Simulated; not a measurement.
# F10As2W2, PBE +U: a self-consistent calculation at fixed positions

Program: an electronic-structure code (development build), plane waves with its own PAW datasets. The cell is a known structure type with other elements put in, at an estimated volume. It was generated, and needn't be a real material.

## Input

Lengths are in Å, energies in eV and positions fractional. Keys for the starting density, mixing and convergence are left out.

```yaml
crystal:
  lattice:
    - [7.42737424, 0.0, 0.0]
    - [0.0, 3.71368712, 0.0]
    - [0.0, 0.0, 6.70018645]
  symmetry: { detect: false, time_reversal: true }
  atoms:
    - { symbol: F, position: [0.0, 0.5, 0.27938] }
    - { symbol: F, position: [0.5, 0.5, 0.27938] }
    - { symbol: F, position: [0.25, 0.0, 0.27938] }
    - { symbol: F, position: [0.75, 0.0, 0.27938] }
    - { symbol: F, position: [0.0, 0.5, 0.72062] }
    - { symbol: F, position: [0.5, 0.5, 0.72062] }
    - { symbol: F, position: [0.25, 0.0, 0.72062] }
    - { symbol: F, position: [0.75, 0.0, 0.72062] }
    - { symbol: F, position: [0.0, 0.0, 0.0] }
    - { symbol: F, position: [0.5, 0.0, 0.0] }
    - { symbol: As, position: [0.0, 0.0, 0.5] }
    - { symbol: As, position: [0.5, 0.0, 0.5] }
    - { symbol: W, position: [0.25, 0.5, 0.0], spin: 1.0 }
    - { symbol: W, position: [0.75, 0.5, 0.0], spin: 1.0 }
kpoints:
  mp_grid: { grid: [3, 5, 3], shift: [0.0, 0.5, 0.0] }
magnetization:
  spin_polarized: true
scf:
  occupations: { method: fermi_dirac }
  lower_state_search: standard
hamiltonian:
  pseudopotentials: { kind: paw }
  xc: pbe
  hubbard:
    projectors: all-electron-ortho-atomic
    sites: [{ species: W, l: d, u_eff: 2.5 }, { species: F, l: p, u_eff: 0.0 }]
    v: [{ species: [W, F], l: [d, p], v: 0.57, r_cut: 3.151 }]
basis:
  ecutwfc: 420
```

## Result

- Free energy: -38548.7305 eV per cell, -2753.4808 eV per atom (its zero depends on the PAW datasets)
- Energy extrapolated to zero smearing: -38548.7004 eV per cell
- Valence electrons: 128
- k-points at the start of the run: 23
- Spin: collinear
- Total spin moment of the cell: about 0.0 μB

Electrons near each atom are the smooth valence density's integral over a sphere (radii in Å: F 0.96, As 1.40, W 1.40). The spheres may overlap, only waves up to 11 Å⁻¹ are summed, and the values aren't ionic charges. The spin moments are the program's own, from other spheres that don't overlap.

| Atom | Electrons | Spin moment, μB |
|---|---|---|
| F 1 | 6.62 | 0.00 |
| F 2 | 6.62 | 0.00 |
| F 3 | 6.62 | 0.01 |
| F 4 | 6.62 | -0.01 |
| F 5 | 6.62 | 0.00 |
| F 6 | 6.62 | 0.00 |
| F 7 | 6.62 | 0.01 |
| F 8 | 6.62 | -0.01 |
| F 9 | 6.64 | 0.00 |
| F 10 | 6.64 | 0.00 |
| As 11 | 13.19 | 0.00 |
| As 12 | 13.19 | 0.00 |
| W 13 | 11.67 | 2.69 |
| W 14 | 11.67 | -2.69 |

Long-wave Fourier components of the smooth valence density, as its integral over the cell times exp(-iG·r), in electrons:

| h k l | d, Å | Re | Im |
|---|---|---|---|
| 0 0 1 | 6.700 | 0.71 | 0.00 |
| 0 1 0 | 3.714 | 16.2 | 0.00 |
| 2 0 0 | 3.714 | 16.2 | 0.00 |
| 0 0 2 | 3.350 | 5.35 | 0.00 |
| 0 1 1 | 3.248 | -24.9 | 0.00 |
| 0 1 -1 | 3.248 | -24.9 | 0.00 |
| 2 0 1 | 3.248 | -24.9 | 0.00 |
| 2 0 -1 | 3.248 | -24.9 | 0.00 |
| 2 1 0 | 2.626 | 0.45 | 0.00 |
| 2 -1 0 | 2.626 | 0.45 | 0.00 |
| 0 1 2 | 2.487 | 15.4 | 0.00 |
| 0 1 -2 | 2.487 | 15.4 | 0.00 |
| 2 0 2 | 2.487 | 15.4 | 0.00 |
| 2 0 -2 | 2.487 | 15.4 | 0.00 |

This state isn't known to be the ground state.
